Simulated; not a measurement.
# SrSn2Ag2, PBE: a self-consistent calculation at fixed positions

Program: an electronic-structure code (development build), plane waves with its own PAW datasets. The cell is strained, with displaced atoms. It was generated, and needn't be a real material.

## Input

Lengths are in Å, energies in eV and positions fractional. Keys for the starting density, mixing and convergence are left out.

```yaml
crystal:
  lattice:
    - [-0.006149, 4.6609, -0.014949]
    - [4.620726, -0.006149, -0.005954]
    - [2.314765, 2.346149, -5.803189]
  atoms:
    - { symbol: Sr, position: [0.020014, 0.94415, 0.999844] }
    - { symbol: Sn, position: [0.441907, 0.429791, 0.200475] }
    - { symbol: Sn, position: [0.603811, 0.649414, 0.735706] }
    - { symbol: Ag, position: [0.746689, 0.269882, 0.464059] }
    - { symbol: Ag, position: [0.302837, 0.72792, 0.508431] }
kpoints:
  mp_grid: { grid: [4, 4, 3], shift: [0.0, 0.0, 0.0] }
magnetization:
  spin_polarized: false
scf:
  occupations: { method: cold, width: 0.0357 }
  lower_state_search: "off"
hamiltonian:
  pseudopotentials: { kind: paw }
  xc: pbe
basis:
  ecutwfc: 420
```

## Result

- Free energy: -30774.2057 eV per cell, -6154.8411 eV per atom (its zero depends on the PAW datasets)
- Energy extrapolated to zero smearing: -30774.2058 eV per cell
- Valence electrons: 76
- k-points at the start of the run: 26
- Spin: not polarised

Electrons near each atom are the smooth valence density's integral over a sphere (radii in Å: Sr 1.40, Sn 1.40, Ag 1.40). The spheres may overlap, only waves up to 11 Å⁻¹ are summed, and the values aren't ionic charges.

| Atom | Electrons |
|---|---|
| Sr 1 | 8.04 |
| Sn 2 | 12.42 |
| Sn 3 | 12.51 |
| Ag 4 | 18.15 |
| Ag 5 | 18.23 |

Long-wave Fourier components of the smooth valence density, as its integral over the cell times exp(-iG·r), in electrons:

| h k l | d, Å | Re | Im |
|---|---|---|---|
| 0 0 1 | 5.793 | -23.0 | -2.36 |
| 1 0 1 | 4.334 | 3.85 | -2.17 |
| 1 0 0 | 4.314 | -17.0 | 2.65 |
| 0 1 1 | 4.296 | -9.21 | 2.96 |
| 0 1 0 | 4.288 | -13.6 | 6.17 |
| 1 -1 0 | 3.286 | -3.58 | 3.64 |
| 1 1 1 | 3.277 | -4.79 | -0.45 |
| 1 0 2 | 2.983 | 5.12 | 2.32 |
| 0 1 2 | 2.967 | 17.6 | 3.73 |
| 1 0 -1 | 2.964 | 11.2 | -2.89 |
| 0 1 -1 | 2.959 | 18.8 | -2.79 |
| 0 0 2 | 2.896 | 13.4 | -1.99 |
| 1 -1 1 | 2.861 | 24.6 | -3.99 |
| 1 1 2 | 2.860 | 24.9 | 1.49 |

This state isn't known to be the ground state.
